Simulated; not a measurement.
# Pb4Sr2Al4, PBE: a self-consistent calculation at fixed positions

Program: an electronic-structure code (development build), plane waves with its own PAW datasets. The cell is a slab in vacuum. It was generated, and needn't be a real material.

## Input

Lengths are in Å, energies in eV and positions fractional. Keys for the starting density, mixing and convergence are left out.

```yaml
crystal:
  lattice:
    - [6.700251, 0.0, 0.0]
    - [1.617153, -4.293233, 0.0]
    - [0.0, 0.0, 18.967894]
  atoms:
    - { symbol: Pb, position: [0.163155, 0.453434, 0.071229] }
    - { symbol: Pb, position: [0.873494, 0.52818, 0.2863] }
    - { symbol: Pb, position: [0.730384, 0.673091, 0.02508] }
    - { symbol: Pb, position: [0.444946, 0.82168, 0.247595] }
    - { symbol: Sr, position: [0.801432, 0.118473, 0.164596] }
    - { symbol: Sr, position: [0.574175, 0.237817, 0.37712] }
    - { symbol: Al, position: [0.259067, 0.357292, 0.199069] }
    - { symbol: Al, position: [0.987739, 0.452931, 0.417395] }
    - { symbol: Al, position: [0.367563, 0.820152, 0.09135] }
    - { symbol: Al, position: [0.162091, 0.891323, 0.315797] }
kpoints:
  mp_grid: { grid: [3, 4, 1], shift: [0.0, 0.5, 0.0] }
magnetization:
  spin_polarized: false
scf:
  occupations: { method: fermi_dirac }
  lower_state_search: "off"
hamiltonian:
  pseudopotentials: { kind: paw }
  xc: pbe
basis:
  ecutwfc: 420
```

## Result

- Free energy: -56858.9880 eV per cell, -5685.8988 eV per atom (its zero depends on the PAW datasets)
- Energy extrapolated to zero smearing: -56858.8961 eV per cell
- Valence electrons: 88
- k-points at the start of the run: 6
- Spin: not polarised

Electrons near each atom are the smooth valence density's integral over a sphere (radii in Å: Pb 1.40, Sr 1.40, Al 1.40). The spheres may overlap, only waves up to 11 Å⁻¹ are summed, and the values aren't ionic charges.

| Atom | Electrons |
|---|---|
| Pb 1 | 12.32 |
| Pb 2 | 12.33 |
| Pb 3 | 12.09 |
| Pb 4 | 12.52 |
| Sr 5 | 8.07 |
| Sr 6 | 8.01 |
| Al 7 | 2.21 |
| Al 8 | 1.84 |
| Al 9 | 2.11 |
| Al 10 | 2.27 |

Long-wave Fourier components of the smooth valence density, as its integral over the cell times exp(-iG·r), in electrons:

| h k l | d, Å | Re | Im |
|---|---|---|---|
| 0 0 1 | 18.968 | 20.8 | -58.7 |
| 0 0 2 | 9.484 | -9.68 | -7.52 |
| 0 0 3 | 6.323 | 17.7 | -4.26 |
| 1 0 0 | 6.270 | -0.88 | 12.0 |
| 1 0 1 | 5.953 | 11.1 | 2.69 |
| 1 0 -1 | 5.953 | -1.51 | -1.68 |
| 1 0 2 | 5.230 | -1.49 | -5.61 |
| 1 0 -2 | 5.230 | 10.5 | 5.35 |
| 0 0 4 | 4.742 | 11.2 | -18.1 |
| 1 0 3 | 4.452 | -3.72 | 2.98 |
| 1 0 -3 | 4.452 | 3.19 | 12.5 |
| 1 1 0 | 4.323 | -17.4 | -7.19 |
| 0 1 0 | 4.293 | -15.2 | 6.71 |
| 1 1 1 | 4.215 | -18.4 | 6.04 |

This state isn't known to be the ground state.
